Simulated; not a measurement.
# Lu4Te4Se4Ga, a composed functional: a self-consistent calculation at fixed positions

Program: an electronic-structure code (development build), plane waves with its own PAW datasets. The cell is a known structure type with other elements put in, at an estimated volume. It was generated, and needn't be a real material.

## Input

Lengths are in Å, energies in eV and positions fractional. Keys for the starting density, mixing and convergence are left out.

```yaml
crystal:
  lattice:
    - [0.0, 5.531157, 5.531157]
    - [5.531157, 0.0, 5.531157]
    - [5.531157, 5.531157, 0.0]
  atoms:
    - { symbol: Lu, position: [0.5985, 0.5985, 0.5985] }
    - { symbol: Lu, position: [0.2045, 0.5985, 0.5985] }
    - { symbol: Lu, position: [0.5985, 0.5985, 0.2045] }
    - { symbol: Lu, position: [0.5985, 0.2045, 0.5985] }
    - { symbol: Te, position: [0.86367, 0.86367, 0.86367] }
    - { symbol: Te, position: [0.40899, 0.86367, 0.86367] }
    - { symbol: Te, position: [0.86367, 0.86367, 0.40899] }
    - { symbol: Te, position: [0.86367, 0.40899, 0.86367] }
    - { symbol: Se, position: [0.36673, 0.36673, 0.36673] }
    - { symbol: Se, position: [0.89981, 0.36673, 0.36673] }
    - { symbol: Se, position: [0.36673, 0.36673, 0.89981] }
    - { symbol: Se, position: [0.36673, 0.89981, 0.36673] }
    - { symbol: Ga, position: [0.0, 0.0, 0.0] }
kpoints:
  mp_grid: { grid: [3, 3, 3], shift: [0.0, 0.0, 0.0] }
magnetization:
  spin_polarized: false
scf:
  occupations: { method: fermi_dirac, width: 0.0308 }
  lower_state_search: "off"
hamiltonian:
  pseudopotentials: { kind: paw }
  xc: { exchange: r2scan, correlation: pbe }
basis:
  ecutwfc: 500
```

## Result

- Free energy: -112658.3915 eV per cell, -8666.0301 eV per atom (its zero depends on the PAW datasets)
- Energy extrapolated to zero smearing: -112658.3794 eV per cell
- Valence electrons: 241
- k-points at the start of the run: 4
- Spin: not polarised

Electrons near each atom are the smooth valence density's integral over a sphere (radii in Å: Lu 1.40, Te 1.40, Se 1.40, Ga 1.40). The spheres may overlap, only waves up to 11 Å⁻¹ are summed, and the values aren't ionic charges.

| Atom | Electrons |
|---|---|
| Lu 1 | 23.15 |
| Lu 2 | 23.15 |
| Lu 3 | 23.15 |
| Lu 4 | 23.15 |
| Te 5 | 14.27 |
| Te 6 | 14.27 |
| Te 7 | 14.27 |
| Te 8 | 14.27 |
| Se 9 | 15.26 |
| Se 10 | 15.26 |
| Se 11 | 15.26 |
| Se 12 | 15.26 |
| Ga 13 | 11.99 |

Long-wave Fourier components of the smooth valence density, as its integral over the cell times exp(-iG·r), in electrons:

| h k l | d, Å | Re | Im |
|---|---|---|---|
| 0 0 1 | 6.387 | -38.8 | 17.7 |
| 0 1 0 | 6.387 | -38.8 | 17.7 |
| 1 0 0 | 6.387 | -38.8 | 17.7 |
| 1 1 1 | 6.387 | -38.8 | -17.7 |
| 0 1 1 | 5.531 | 26.5 | 0.00 |
| 1 0 1 | 5.531 | 26.5 | 0.00 |
| 1 1 0 | 5.531 | 26.5 | 0.00 |
| 0 1 -1 | 3.911 | 19.9 | 0.00 |
| 1 0 -1 | 3.911 | 19.9 | 0.00 |
| 1 1 2 | 3.911 | 19.9 | 0.00 |
| 1 2 1 | 3.911 | 19.9 | 0.00 |
| 1 -1 0 | 3.911 | 19.9 | 0.00 |
| 2 1 1 | 3.911 | 19.9 | 0.00 |
| 0 1 2 | 3.335 | 25.2 | 21.0 |

This state isn't known to be the ground state.
